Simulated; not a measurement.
# Na2C4Ag2N4, PBE with spin-orbit coupling: a self-consistent calculation at fixed positions

Program: an electronic-structure code (development build), plane waves with its own PAW datasets. The cell is strained, with displaced atoms. It was generated, and needn't be a real material.

## Input

Lengths are in Å, energies in eV and positions fractional. Keys for the starting density, mixing and convergence are left out.

```yaml
crystal:
  lattice:
    - [-0.064056, 3.765087, 0.037359]
    - [3.404868, -1.939279, 0.024874]
    - [0.407128, -0.185271, -18.235875]
  atoms:
    - { symbol: Na, position: [0.956716, 0.991184, 0.248963] }
    - { symbol: Na, position: [0.049697, 0.000854, 0.749618] }
    - { symbol: C, position: [0.803084, 0.383628, 0.892159] }
    - { symbol: C, position: [0.415097, 0.599963, 0.608302] }
    - { symbol: C, position: [0.202455, 0.61337, 0.107222] }
    - { symbol: C, position: [0.58331, 0.382868, 0.391603] }
    - { symbol: Ag, position: [0.495546, 0.504484, 0.499099] }
    - { symbol: Ag, position: [0.003106, 0.512953, 0.001147] }
    - { symbol: "N", position: [0.705512, 0.343725, 0.828757] }
    - { symbol: "N", position: [0.368182, 0.680469, 0.674337] }
    - { symbol: "N", position: [0.325286, 0.683044, 0.172956] }
    - { symbol: "N", position: [0.62558, 0.322091, 0.327893] }
kpoints:
  mp_grid: { grid: [6, 5, 1], shift: [0.0, 0.5, 0.0] }
magnetization:
  noncollinear: true
  spin_orbit: true
scf:
  occupations: { method: cold, width: 0.2929 }
hamiltonian:
  pseudopotentials: { kind: paw_fr }
  xc: pbe
basis:
  ecutwfc: 420
```

## Result

- Free energy: -20696.8123 eV per cell, -1724.7344 eV per atom (its zero depends on the PAW datasets)
- Energy extrapolated to zero smearing: -20696.8123 eV per cell
- Valence electrons: 92
- k-points at the start of the run: 16
- Spin: spinor wavefunctions, with every site's spin moment under 0.01 μB

Electrons near each atom are the smooth valence density's integral over a sphere (radii in Å: Na 1.40, C 1.06, Ag 1.40, N 1.02). The spheres may overlap, only waves up to 11 Å⁻¹ are summed, and the values aren't ionic charges.

| Atom | Electrons |
|---|---|
| Na 1 | 8.21 |
| Na 2 | 8.20 |
| C 3 | 4.46 |
| C 4 | 4.11 |
| C 5 | 4.24 |
| C 6 | 4.35 |
| Ag 7 | 18.11 |
| Ag 8 | 18.17 |
| N 9 | 5.23 |
| N 10 | 5.02 |
| N 11 | 5.09 |
| N 12 | 5.17 |

Long-wave Fourier components of the smooth valence density, as its integral over the cell times exp(-iG·r), in electrons:

| h k l | d, Å | Re | Im |
|---|---|---|---|
| 0 0 1 | 18.237 | 0.13 | -0.22 |
| 0 0 2 | 9.118 | 11.3 | -0.07 |
| 0 0 3 | 6.079 | -0.03 | -0.71 |
| 0 0 4 | 4.559 | 29.1 | 0.28 |
| 0 0 5 | 3.647 | -0.09 | -0.91 |
| 0 1 0 | 3.372 | -27.7 | 1.85 |
| 1 -1 0 | 3.334 | 3.53 | -0.72 |
| 0 1 1 | 3.321 | 0.26 | 0.65 |
| 0 1 -1 | 3.310 | -0.37 | 1.33 |
| 1 -1 -1 | 3.292 | -33.6 | -1.02 |
| 1 -1 1 | 3.267 | -31.0 | -1.59 |
| 1 0 0 | 3.240 | 2.83 | -0.72 |
| 1 0 -1 | 3.197 | 30.4 | -0.34 |
| 1 0 1 | 3.183 | 33.1 | 0.91 |

This state isn't known to be the ground state.
